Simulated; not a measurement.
# C6Sc2Al6, PBE: a self-consistent calculation at fixed positions

Program: an electronic-structure code (development build), plane waves with its own PAW datasets. The cell is strained, with displaced atoms. It was generated, and needn't be a real material.

## Input

Lengths are in Å, energies in eV and positions fractional. Keys for the starting density, mixing and convergence are left out.

```yaml
crystal:
  lattice:
    - [3.377653, -0.029605, -0.002533]
    - [-1.714465, 2.880521, 0.032974]
    - [-0.012666, 0.183076, 16.496356]
  atoms:
    - { symbol: C, position: [0.346452, 0.650692, 0.252102] }
    - { symbol: C, position: [0.685925, 0.334376, 0.747669] }
    - { symbol: C, position: [0.336998, 0.66129, 0.585783] }
    - { symbol: C, position: [0.680489, 0.326341, 0.089736] }
    - { symbol: C, position: [0.316288, 0.670273, 0.908601] }
    - { symbol: C, position: [0.66517, 0.334284, 0.411372] }
    - { symbol: Sc, position: [0.980643, 0.015634, 0.999664] }
    - { symbol: Sc, position: [0.004224, 0.988977, 0.498817] }
    - { symbol: Al, position: [0.3222, 0.649278, 0.12826] }
    - { symbol: Al, position: [0.668229, 0.344781, 0.629231] }
    - { symbol: Al, position: [0.315123, 0.649665, 0.370003] }
    - { symbol: Al, position: [0.635319, 0.32863, 0.870015] }
    - { symbol: Al, position: [0.339115, 0.662301, 0.74946] }
    - { symbol: Al, position: [0.655303, 0.339936, 0.249647] }
kpoints:
  mp_grid: { grid: [6, 6, 2], shift: [0.0, 0.5, 0.0] }
magnetization:
  spin_polarized: false
scf:
  occupations: { method: fermi_dirac }
  lower_state_search: "off"
hamiltonian:
  pseudopotentials: { kind: paw }
  xc: pbe
basis:
  ecutwfc: 420
```

## Result

- Free energy: -9006.6043 eV per cell, -643.3289 eV per atom (its zero depends on the PAW datasets)
- Energy extrapolated to zero smearing: -9006.5944 eV per cell
- Valence electrons: 64
- k-points at the start of the run: 36
- Spin: not polarised

Electrons near each atom are the smooth valence density's integral over a sphere (radii in Å: C 1.06, Sc 1.40, Al 1.40). The spheres may overlap, only waves up to 11 Å⁻¹ are summed, and the values aren't ionic charges.

| Atom | Electrons |
|---|---|
| C 1 | 4.21 |
| C 2 | 4.21 |
| C 3 | 3.89 |
| C 4 | 3.91 |
| C 5 | 3.91 |
| C 6 | 3.90 |
| Sc 7 | 9.79 |
| Sc 8 | 9.82 |
| Al 9 | 2.98 |
| Al 10 | 2.98 |
| Al 11 | 3.03 |
| Al 12 | 2.99 |
| Al 13 | 3.07 |
| Al 14 | 3.08 |

Long-wave Fourier components of the smooth valence density, as its integral over the cell times exp(-iG·r), in electrons:

| h k l | d, Å | Re | Im |
|---|---|---|---|
| 0 0 1 | 16.493 | -0.20 | -0.07 |
| 0 0 2 | 8.247 | 13.8 | 0.25 |
| 0 0 3 | 5.498 | -0.12 | -0.16 |
| 0 0 4 | 4.123 | 12.1 | 0.05 |
| 0 0 5 | 3.299 | -0.62 | -0.11 |
| 1 -1 0 | 2.932 | 3.35 | 1.15 |
| 1 -1 -1 | 2.893 | -1.04 | 2.49 |
| 1 0 0 | 2.887 | 4.02 | 0.76 |
| 1 -1 1 | 2.881 | -0.18 | 1.26 |
| 0 1 0 | 2.865 | 3.35 | -0.41 |
| 1 0 1 | 2.849 | 0.20 | 1.21 |
| 1 0 -1 | 2.839 | 0.52 | 0.53 |
| 0 1 1 | 2.833 | 0.30 | -0.87 |
| 0 1 -1 | 2.812 | 0.23 | -1.21 |

This state isn't known to be the ground state.
